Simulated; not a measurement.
# O6B2Sc2, revPBE: a self-consistent calculation at fixed positions

Program: an electronic-structure code (development build), plane waves with its own PAW datasets. The cell is disordered. It was generated, and needn't be a real material.

## Input

Lengths are in Å, energies in eV and positions fractional. Keys for the starting density, mixing and convergence are left out.

```yaml
crystal:
  lattice:
    - [5.362112, -0.582356, -0.58438]
    - [-0.10673, 4.704655, 1.144264]
    - [0.722784, -0.398488, 3.792741]
  atoms:
    - { symbol: O, position: [0.051963, 0.493783, 0.404036] }
    - { symbol: O, position: [0.736146, 0.099594, 0.899635] }
    - { symbol: O, position: [0.361049, 0.692535, 0.825025] }
    - { symbol: O, position: [0.333494, 0.463175, 0.193696] }
    - { symbol: O, position: [0.754503, 0.452868, 0.913783] }
    - { symbol: O, position: [0.742325, 0.22643, 0.386992] }
    - { symbol: B, position: [0.162638, 0.876463, 0.304246] }
    - { symbol: B, position: [0.031113, 0.725396, 0.890542] }
    - { symbol: Sc, position: [0.334971, 0.181259, 0.735467] }
    - { symbol: Sc, position: [0.694886, 0.726952, 0.377676] }
kpoints:
  mp_grid: { grid: [4, 4, 5], shift: [0.0, 0.0, 0.5] }
magnetization:
  spin_polarized: false
scf:
  occupations: { method: fermi_dirac, width: 0.0168 }
  lower_state_search: "off"
hamiltonian:
  pseudopotentials: { kind: paw }
  xc: revpbe
basis:
  ecutwfc: 420
```

## Result

- Free energy: -7989.6756 eV per cell, -798.9676 eV per atom (its zero depends on the PAW datasets)
- Energy extrapolated to zero smearing: -7989.6718 eV per cell
- Valence electrons: 64
- k-points at the start of the run: 42
- Spin: not polarised

Electrons near each atom are the smooth valence density's integral over a sphere (radii in Å: O 0.95, B 1.15, Sc 1.40). The spheres may overlap, only waves up to 11 Å⁻¹ are summed, and the values aren't ionic charges.

| Atom | Electrons |
|---|---|
| O 1 | 5.51 |
| O 2 | 5.44 |
| O 3 | 5.58 |
| O 4 | 5.55 |
| O 5 | 5.53 |
| O 6 | 5.42 |
| B 7 | 2.59 |
| B 8 | 2.58 |
| Sc 9 | 9.49 |
| Sc 10 | 9.51 |

Long-wave Fourier components of the smooth valence density, as the integral over the cell of the density times exp(-iG·r), in electrons:

| h k l | d, Å | Re | Im |
|---|---|---|---|
| 1 0 0 | 5.329 | -5.73 | 4.05 |
| 0 1 0 | 4.738 | -8.49 | -2.14 |
| 1 -1 0 | 3.872 | -2.66 | 0.98 |
| 0 0 1 | 3.826 | -1.06 | 0.84 |
| 1 0 1 | 3.286 | 2.74 | -6.03 |
| 1 1 0 | 3.282 | -1.70 | 3.03 |
| 0 1 1 | 3.209 | 5.14 | 5.54 |
| 1 0 -1 | 2.956 | -8.16 | 3.06 |
| 0 1 -1 | 2.788 | -3.91 | -7.87 |
| 1 -1 -1 | 2.772 | -7.45 | 2.03 |
| 1 1 1 | 2.727 | 11.3 | 2.07 |
| 1 -1 1 | 2.674 | 4.45 | -3.03 |
| 2 0 0 | 2.665 | -17.9 | 4.32 |
| 2 -1 0 | 2.506 | -6.74 | -6.59 |

This state isn't known to be the ground state.
